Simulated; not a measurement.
# CdCr3N, PBE +U with spin-orbit coupling: a self-consistent calculation at fixed positions

Program: an electronic-structure code (development build), plane waves with its own PAW datasets. The cell is a known structure type with other elements put in, at an estimated volume. It was generated, and needn't be a real material.

## Input

Lengths are in Å, energies in eV and positions fractional. Keys for the starting density, mixing and convergence are left out.

```yaml
crystal:
  lattice:
    - [3.945027, 0.0, 0.0]
    - [0.0, 3.945027, 0.0]
    - [0.0, 0.0, 3.945027]
  atoms:
    - { symbol: Cd, position: [0.0, 0.0, 0.0] }
    - { symbol: Cr, position: [0.0, 0.5, 0.5], spin: 3, spin_axis: [0.00304, 0.95713, -0.28964] }
    - { symbol: Cr, position: [0.5, 0.0, 0.5], spin: 3, spin_axis: [0.00304, 0.95713, -0.28964] }
    - { symbol: Cr, position: [0.5, 0.5, 0.0], spin: 3, spin_axis: [0.00304, 0.95713, -0.28964] }
    - { symbol: "N", position: [0.5, 0.5, 0.5] }
kpoints:
  mp_grid: { grid: [5, 5, 5], shift: [0.5, 0.5, 0.5] }
magnetization:
  noncollinear: true
  spin_orbit: true
scf:
  occupations: { method: fermi_dirac, width: 0.0134 }
hamiltonian:
  pseudopotentials: { kind: paw_fr }
  xc: pbe
  hubbard:
    projectors: all-electron-ortho-atomic
    sites: [{ species: Cr, l: d, u_eff: 4.1 }]
basis:
  ecutwfc: 420
```

## Result

- Free energy: -18766.9657 eV per cell, -3753.3931 eV per atom (its zero depends on the PAW datasets)
- Energy extrapolated to zero smearing: -18766.9653 eV per cell
- Valence electrons: 67
- k-points at the start of the run: 63
- Spin: spinor wavefunctions
- Total spin moment of the cell: about (0.0, 0.0, -0.1) μB

Electrons near each atom are the smooth valence density's integral over a sphere (radii in Å: Cd 1.40, Cr 1.40, N 1.02). The spheres may overlap, only waves up to 11 Å⁻¹ are summed, and the values aren't ionic charges. The spin moments are the program's own, under a smooth weight round each atom that overlaps its neighbours', so an atom can show some of a neighbour's spin and they needn't add up to the total.

| Atom | Electrons | Spin moment (x, y, z), μB |
|---|---|---|
| Cd 1 | 19.15 | 0.00, 0.00, 0.00 |
| Cr 2 | 13.83 | 0.51, 0.73, -2.99 |
| Cr 3 | 13.83 | 0.01, -3.01, 0.84 |
| Cr 4 | 13.83 | -0.50, 2.31, 2.04 |
| N 5 | 5.29 | 0.00, 0.00, -0.01 |

Eigenvalues of the Hubbard occupation matrices (spin and orbital together):

- Cr 2 3d: 0.07 0.08 0.10 0.10 0.28 0.55 0.93 0.96 0.96 0.97
- Cr 3 3d: 0.07 0.07 0.10 0.10 0.28 0.56 0.93 0.96 0.96 0.97
- Cr 4 3d: 0.07 0.07 0.10 0.10 0.28 0.56 0.93 0.96 0.96 0.97

Long-wave Fourier components of the smooth valence density, as its integral over the cell times exp(-iG·r), in electrons:

| h k l | d, Å | Re | Im |
|---|---|---|---|
| 0 0 1 | 3.945 | 0.71 | 0.00 |
| 0 1 0 | 3.945 | 0.71 | 0.00 |
| 1 0 0 | 3.945 | 0.71 | 0.00 |
| 0 1 1 | 2.790 | 7.02 | 0.00 |
| 0 1 -1 | 2.790 | 7.02 | 0.00 |
| 1 0 1 | 2.790 | 7.02 | 0.00 |
| 1 0 -1 | 2.790 | 7.02 | 0.00 |
| 1 1 0 | 2.790 | 7.02 | 0.00 |
| 1 -1 0 | 2.790 | 7.02 | 0.00 |
| 1 1 1 | 2.278 | 30.8 | 0.00 |
| 1 1 -1 | 2.278 | 30.8 | 0.00 |
| 1 -1 1 | 2.278 | 30.8 | 0.00 |
| 1 -1 -1 | 2.278 | 30.8 | 0.00 |
| 0 0 2 | 1.972 | 30.9 | 0.00 |

This state isn't known to be the ground state.
